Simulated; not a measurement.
# F4Cl3Sn4, r2SCAN: a self-consistent calculation at fixed positions

Program: an electronic-structure code (development build), plane waves with its own PAW datasets. The cell is a crystal's, with a point defect. It was generated, and needn't be a real material.

## Input

Lengths are in Å, energies in eV and positions fractional. Keys for the starting density, mixing and convergence are left out.

```yaml
crystal:
  lattice:
    - [6.251225, 0.038904, -0.043454]
    - [0.027721, 4.445744, -0.005476]
    - [-0.071899, -0.012715, 10.173993]
  atoms:
    - { symbol: F, position: [0.416667, 0.276779, 0.493963] }
    - { symbol: F, position: [0.106334, 0.77517, 0.011441] }
    - { symbol: F, position: [0.919146, 0.258271, 0.971504] }
    - { symbol: F, position: [0.620472, 0.733687, 0.484625] }
    - { symbol: Cl, position: [0.419449, 0.258618, 0.85778] }
    - { symbol: Cl, position: [0.141064, 0.733623, 0.371115] }
    - { symbol: Cl, position: [0.613316, 0.747834, 0.139945] }
    - { symbol: Sn, position: [0.191759, 0.235736, 0.087773] }
    - { symbol: Sn, position: [0.294796, 0.774971, 0.58639] }
    - { symbol: Sn, position: [0.684477, 0.244348, 0.42165] }
    - { symbol: Sn, position: [0.779445, 0.789489, 0.918384] }
kpoints:
  mp_grid: { grid: [3, 4, 2], shift: [0.5, 0.5, 0.0] }
magnetization:
  spin_polarized: false
scf:
  occupations: { method: fermi_dirac, width: 0.0118 }
  lower_state_search: "off"
hamiltonian:
  pseudopotentials: { kind: paw }
  xc: r2scan
basis:
  ecutwfc: 500
```

## Result

- Free energy: -30649.4110 eV per cell, -2786.3101 eV per atom (its zero depends on the PAW datasets)
- Energy extrapolated to zero smearing: -30649.4087 eV per cell
- Valence electrons: 105
- k-points at the start of the run: 12
- Spin: not polarised

Electrons near each atom are the smooth valence density's integral over a sphere (radii in Å: F 0.96, Cl 1.28, Sn 1.40). The spheres may overlap, only waves up to 11 Å⁻¹ are summed, and the values aren't ionic charges.

| Atom | Electrons |
|---|---|
| F 1 | 6.83 |
| F 2 | 6.73 |
| F 3 | 6.76 |
| F 4 | 6.73 |
| Cl 5 | 6.18 |
| Cl 6 | 6.25 |
| Cl 7 | 6.20 |
| Sn 8 | 11.99 |
| Sn 9 | 11.99 |
| Sn 10 | 12.35 |
| Sn 11 | 11.96 |

Long-wave Fourier components of the smooth valence density, as its integral over the cell times exp(-iG·r), in electrons:

| h k l | d, Å | Re | Im |
|---|---|---|---|
| 0 0 1 | 10.173 | 3.49 | -4.79 |
| 1 0 0 | 6.250 | -7.17 | -3.18 |
| 1 0 -1 | 5.359 | 23.5 | 4.79 |
| 1 0 1 | 5.293 | 25.2 | -0.08 |
| 0 0 2 | 5.087 | 44.4 | 7.73 |
| 0 1 0 | 4.446 | 3.55 | 4.71 |
| 0 1 -1 | 4.077 | 10.5 | -4.48 |
| 0 1 1 | 4.070 | -3.27 | -1.37 |
| 1 0 -2 | 3.973 | 26.0 | 1.68 |
| 1 0 2 | 3.918 | -24.5 | 1.73 |
| 1 1 0 | 3.644 | -0.25 | 3.11 |
| 1 -1 0 | 3.602 | 4.09 | -2.76 |
| 1 1 -1 | 3.442 | -18.2 | -3.58 |
| 1 1 1 | 3.420 | -22.7 | -4.28 |

This state isn't known to be the ground state.
